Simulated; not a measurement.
# O4N4Nb4, a composed functional: a self-consistent calculation at fixed positions

Program: an electronic-structure code (development build), plane waves with its own PAW datasets. The cell is strained, with displaced atoms. It was generated, and needn't be a real material.

## Input

Lengths are in Å, energies in eV and positions fractional. Keys for the starting density, mixing and convergence are left out.

```yaml
crystal:
  lattice:
    - [5.017374, -0.211208, -0.046301]
    - [-0.213885, 4.966731, 0.087666]
    - [-0.97868, 0.128209, 5.138137]
  atoms:
    - { symbol: O, position: [0.05699, 0.321453, 0.355392] }
    - { symbol: O, position: [0.938239, 0.824778, 0.149018] }
    - { symbol: O, position: [0.937004, 0.683837, 0.64654] }
    - { symbol: O, position: [0.063943, 0.182022, 0.850492] }
    - { symbol: "N", position: [0.440624, 0.743454, 0.48061] }
    - { symbol: "N", position: [0.560335, 0.263018, 0.009029] }
    - { symbol: "N", position: [0.547953, 0.230811, 0.511891] }
    - { symbol: "N", position: [0.439098, 0.736257, 0.975813] }
    - { symbol: Nb, position: [0.286268, 0.057489, 0.207285] }
    - { symbol: Nb, position: [0.712996, 0.54666, 0.286437] }
    - { symbol: Nb, position: [0.714882, 0.960007, 0.787319] }
    - { symbol: Nb, position: [0.291503, 0.454024, 0.711628] }
kpoints:
  mp_grid: { grid: [4, 4, 4], shift: [0.5, 0.0, 0.0] }
magnetization:
  spin_polarized: false
scf:
  occupations: { method: fermi_dirac }
  lower_state_search: "off"
hamiltonian:
  pseudopotentials: { kind: paw }
  xc:
    exchange: { pbe: { weight: 1.0, kappa: 0.895, mu: 0.1809 } }
    correlation: pbe
basis:
  ecutwfc: 420
```

## Result

- Free energy: -21907.1550 eV per cell, -1825.5962 eV per atom (its zero depends on the PAW datasets)
- Energy extrapolated to zero smearing: -21907.1548 eV per cell
- Valence electrons: 96
- k-points at the start of the run: 32
- Spin: not polarised

Electrons near each atom are the smooth valence density's integral over a sphere (radii in Å: O 0.95, N 1.02, Nb 1.40). The spheres may overlap, only waves up to 11 Å⁻¹ are summed, and the values aren't ionic charges.

| Atom | Electrons |
|---|---|
| O 1 | 5.74 |
| O 2 | 5.85 |
| O 3 | 5.72 |
| O 4 | 5.88 |
| N 5 | 5.03 |
| N 6 | 5.07 |
| N 7 | 5.10 |
| N 8 | 5.04 |
| Nb 9 | 11.85 |
| Nb 10 | 11.90 |
| Nb 11 | 11.86 |
| Nb 12 | 12.06 |

Long-wave Fourier components of the smooth valence density, as its integral over the cell times exp(-iG·r), in electrons:

| h k l | d, Å | Re | Im |
|---|---|---|---|
| 0 0 1 | 5.127 | 0.06 | 0.33 |
| 0 1 0 | 4.951 | -0.41 | -0.95 |
| 1 0 0 | 4.909 | -5.55 | -0.12 |
| 1 0 -1 | 3.948 | -0.30 | 0.38 |
| 1 -1 0 | 3.628 | 11.0 | 0.19 |
| 0 1 1 | 3.623 | 11.2 | -0.07 |
| 0 1 -1 | 3.503 | 11.3 | -0.64 |
| 1 1 0 | 3.359 | -8.93 | 0.71 |
| 1 0 1 | 3.246 | 0.14 | -0.38 |
| 1 -1 -1 | 3.228 | 27.0 | 0.03 |
| 1 1 -1 | 2.962 | 25.1 | -0.94 |
| 1 -1 1 | 2.752 | -16.3 | -0.70 |
| 1 1 1 | 2.679 | -15.4 | 0.22 |
| 0 0 2 | 2.563 | -12.2 | 0.41 |

This state isn't known to be the ground state.
